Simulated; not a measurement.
# Ti2Se2, PBE +U: a self-consistent calculation at fixed positions

Program: an electronic-structure code (development build), plane waves with its own PAW datasets. The cell is a known structure type with other elements put in, at an estimated volume. It was generated, and needn't be a real material.

## Input

Lengths are in Å, energies in eV and positions fractional. Keys for the starting density, mixing and convergence are left out.

```yaml
crystal:
  lattice:
    - [3.79720227, 0.0, 0.0]
    - [-1.89860165, 3.28847668, 0.0]
    - [0.0, 0.0, 5.95654704]
  atoms:
    - { symbol: Ti, position: [0.0, 0.0, 0.0], spin: 0.75 }
    - { symbol: Ti, position: [0.0, 0.0, 0.5], spin: -0.75 }
    - { symbol: Se, position: [0.33333, 0.66667, 0.275] }
    - { symbol: Se, position: [0.66666, 0.33333, 0.775] }
kpoints:
  mp_grid: { grid: [6, 6, 3], shift: [0.0, 0.0, 0.0] }
magnetization:
  spin_polarized: true
scf:
  occupations: { method: gaussian, width: 0.0861 }
hamiltonian:
  pseudopotentials: { kind: paw }
  xc: pbe
  hubbard:
    projectors: all-electron-ortho-atomic
    sites:
      - { species: Ti, l: d, u_eff: 3.63 }
      - { species: Se, l: p, u_eff: 0.0 }
    v: [{ species: [Ti, Se], l: [d, p], v: 1.21, r_cut: 3.083 }]
basis:
  ecutwfc: 420
```

## Result

- Free energy: -15937.8485 eV per cell, -3984.4621 eV per atom (its zero depends on the PAW datasets)
- Energy extrapolated to zero smearing: -15937.8485 eV per cell
- Valence electrons: 56
- k-points at the start of the run: 56 (the crystal's symmetry wasn't imposed)
- Spin: collinear
- Total spin moment of the cell: about 0.0 μB

Electrons near each atom are the smooth valence density's integral over a sphere (radii in Å: Ti 1.40, Se 1.40). The spheres may overlap, only waves up to 11 Å⁻¹ are summed, and the values aren't ionic charges. The spin moments are the program's own, from other spheres that don't overlap.

| Atom | Electrons | Spin moment, μB |
|---|---|---|
| Ti 1 | 10.96 | 1.42 |
| Ti 2 | 10.96 | -1.42 |
| Se 3 | 15.37 | 0.00 |
| Se 4 | 15.37 | 0.00 |

Long-wave Fourier components of the smooth valence density, as its integral over the cell times exp(-iG·r), in electrons:

| h k l | d, Å | Re | Im |
|---|---|---|---|
| 0 1 0 | 3.288 | 4.24 | 0.00 |
| 1 -1 0 | 3.288 | 4.17 | 0.00 |
| 1 0 0 | 3.288 | 4.17 | 0.00 |
| 0 0 2 | 2.978 | -6.18 | 6.80 |
| 0 1 1 | 2.879 | 18.1 | -2.88 |
| 0 1 -1 | 2.879 | -18.1 | -2.88 |
| 1 -1 1 | 2.879 | 18.2 | -2.89 |
| 1 -1 -1 | 2.879 | -18.2 | -2.89 |
| 1 0 1 | 2.879 | -18.2 | 2.89 |
| 1 0 -1 | 2.879 | 18.2 | 2.89 |
| 0 1 2 | 2.208 | 19.1 | -2.63 |
| 0 1 -2 | 2.208 | 19.1 | 2.63 |
| 1 -1 2 | 2.208 | 19.1 | -2.63 |
| 1 -1 -2 | 2.208 | 19.1 | 2.63 |

This state isn't known to be the ground state.
